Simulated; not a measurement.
# SnAuMg, revPBE: a self-consistent calculation at fixed positions

Program: an electronic-structure code (development build), plane waves with its own PAW datasets. The cell matches entry 7209392 of the Crystallography Open Database, at 0.983 times its volume per atom.

## Input

Lengths are in Å, energies in eV and positions fractional. Keys for the starting density, mixing and convergence are left out.

```yaml
crystal:
  lattice:
    - [0.0, 3.186765, 3.186765]
    - [3.186765, 0.0, 3.186765]
    - [3.186765, 3.186765, 0.0]
  atoms:
    - { symbol: Sn, position: [0.0, 0.0, 0.0] }
    - { symbol: Au, position: [0.25, 0.25, 0.25] }
    - { symbol: Mg, position: [0.5, 0.5, 0.5] }
kpoints:
  mp_grid: { grid: [5, 5, 5], shift: [0.0, 0.0, 0.0] }
magnetization:
  spin_polarized: false
scf:
  occupations: { method: gaussian, width: 0.0567 }
  lower_state_search: "off"
hamiltonian:
  pseudopotentials: { kind: paw }
  xc: revpbe
basis:
  ecutwfc: 420
```

## Result

- Free energy: -21116.8109 eV per cell, -7038.9370 eV per atom (its zero depends on the PAW datasets)
- Energy extrapolated to zero smearing: -21116.8092 eV per cell
- Valence electrons: 43
- k-points at the start of the run: 10
- Spin: not polarised

Electrons near each atom are the smooth valence density's integral over a sphere (radii in Å: Sn 1.40, Au 1.40, Mg 1.40). The spheres may overlap, only waves up to 11 Å⁻¹ are summed, and the values aren't ionic charges.

| Atom | Electrons |
|---|---|
| Sn 1 | 12.34 |
| Au 2 | 18.07 |
| Mg 3 | 9.00 |

Long-wave Fourier components of the smooth valence density, as its integral over the cell times exp(-iG·r), in electrons:

| h k l | d, Å | Re | Im |
|---|---|---|---|
| 0 1 0 | 3.680 | 1.82 | -13.7 |
| 1 0 0 | 3.680 | 1.82 | -13.7 |
| 1 1 1 | 3.680 | 1.82 | 13.7 |
| 0 0 1 | 3.680 | 1.82 | -13.7 |
| 0 1 1 | 3.187 | 3.50 | 0.00 |
| 1 0 1 | 3.187 | 3.50 | 0.00 |
| 1 1 0 | 3.187 | 3.50 | 0.00 |
| 1 1 2 | 2.253 | 20.6 | 0.00 |
| 1 -1 0 | 2.253 | 20.6 | 0.00 |
| 0 1 -1 | 2.253 | 20.6 | 0.00 |
| 1 0 -1 | 2.253 | 20.6 | 0.00 |
| 1 2 1 | 2.253 | 20.6 | 0.00 |
| 2 1 1 | 2.253 | 20.6 | 0.00 |
| 1 2 2 | 1.922 | -0.67 | -6.45 |

This state isn't known to be the ground state.
